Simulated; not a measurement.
# La4Br2Fe4, PBE: a self-consistent calculation at fixed positions

Program: an electronic-structure code (development build), plane waves with its own PAW datasets. The cell is a known structure type with other elements put in, then strained and with its atoms displaced. It was generated, and needn't be a real material.

## Input

Lengths are in Å, energies in eV and positions fractional. Keys for the starting density, mixing and convergence are left out.

```yaml
crystal:
  lattice:
    - [3.919683, -0.028434, 0.001482]
    - [-1.984466, 3.336046, 0.000274]
    - [0.006498, 0.00514, 17.067356]
  atoms:
    - { symbol: La, position: [0.013282, 0.005795, 0.38586] }
    - { symbol: La, position: [0.989061, 0.981763, 0.891969] }
    - { symbol: La, position: [0.046701, 0.043144, 0.109526] }
    - { symbol: La, position: [0.995004, 0.999225, 0.604932] }
    - { symbol: Br, position: [0.678143, 0.340605, 0.249507] }
    - { symbol: Br, position: [0.335261, 0.676075, 0.750074] }
    - { symbol: Fe, position: [0.676276, 0.352487, 0.503498] }
    - { symbol: Fe, position: [0.339867, 0.670496, 0.002868] }
    - { symbol: Fe, position: [0.649943, 0.329213, 0.994991] }
    - { symbol: Fe, position: [0.321015, 0.660757, 0.498003] }
kpoints:
  mp_grid: { grid: [5, 5, 1], shift: [0.0, 0.5, 0.5] }
magnetization:
  spin_polarized: false
scf:
  occupations: { method: fermi_dirac }
  lower_state_search: "off"
hamiltonian:
  pseudopotentials: { kind: paw }
  xc: pbe
basis:
  ecutwfc: 420
```

## Result

- Free energy: -48493.8726 eV per cell, -4849.3873 eV per atom (its zero depends on the PAW datasets)
- Energy extrapolated to zero smearing: -48493.6752 eV per cell
- Valence electrons: 122
- k-points at the start of the run: 13
- Spin: not polarised

Electrons near each atom are the smooth valence density's integral over a sphere (radii in Å: La 1.40, Br 1.40, Fe 1.40). The spheres may overlap, only waves up to 11 Å⁻¹ are summed, and the values aren't ionic charges.

| Atom | Electrons |
|---|---|
| La 1 | 8.34 |
| La 2 | 8.38 |
| La 3 | 8.38 |
| La 4 | 8.40 |
| Br 5 | 6.15 |
| Br 6 | 6.13 |
| Fe 7 | 16.30 |
| Fe 8 | 16.29 |
| Fe 9 | 16.30 |
| Fe 10 | 16.28 |

Long-wave Fourier components of the smooth valence density, as its integral over the cell times exp(-iG·r), in electrons:

| h k l | d, Å | Re | Im |
|---|---|---|---|
| 0 0 1 | 17.067 | 0.09 | -0.18 |
| 0 0 2 | 8.534 | 56.4 | 0.26 |
| 0 0 3 | 5.689 | 0.08 | 1.72 |
| 0 0 4 | 4.267 | 39.3 | -0.90 |
| 0 0 5 | 3.413 | -0.19 | 3.04 |
| 1 -1 0 | 3.397 | -7.44 | -1.42 |
| 1 0 0 | 3.354 | -8.70 | -1.72 |
| 1 -1 1 | 3.332 | -4.19 | -0.34 |
| 1 -1 -1 | 3.332 | 5.88 | 0.47 |
| 0 1 0 | 3.322 | -9.98 | -0.13 |
| 1 0 1 | 3.292 | 0.54 | -1.48 |
| 1 0 -1 | 3.291 | -6.71 | -0.44 |
| 0 1 1 | 3.261 | -4.11 | -1.02 |
| 0 1 -1 | 3.260 | 8.12 | -1.02 |

This state isn't known to be the ground state.
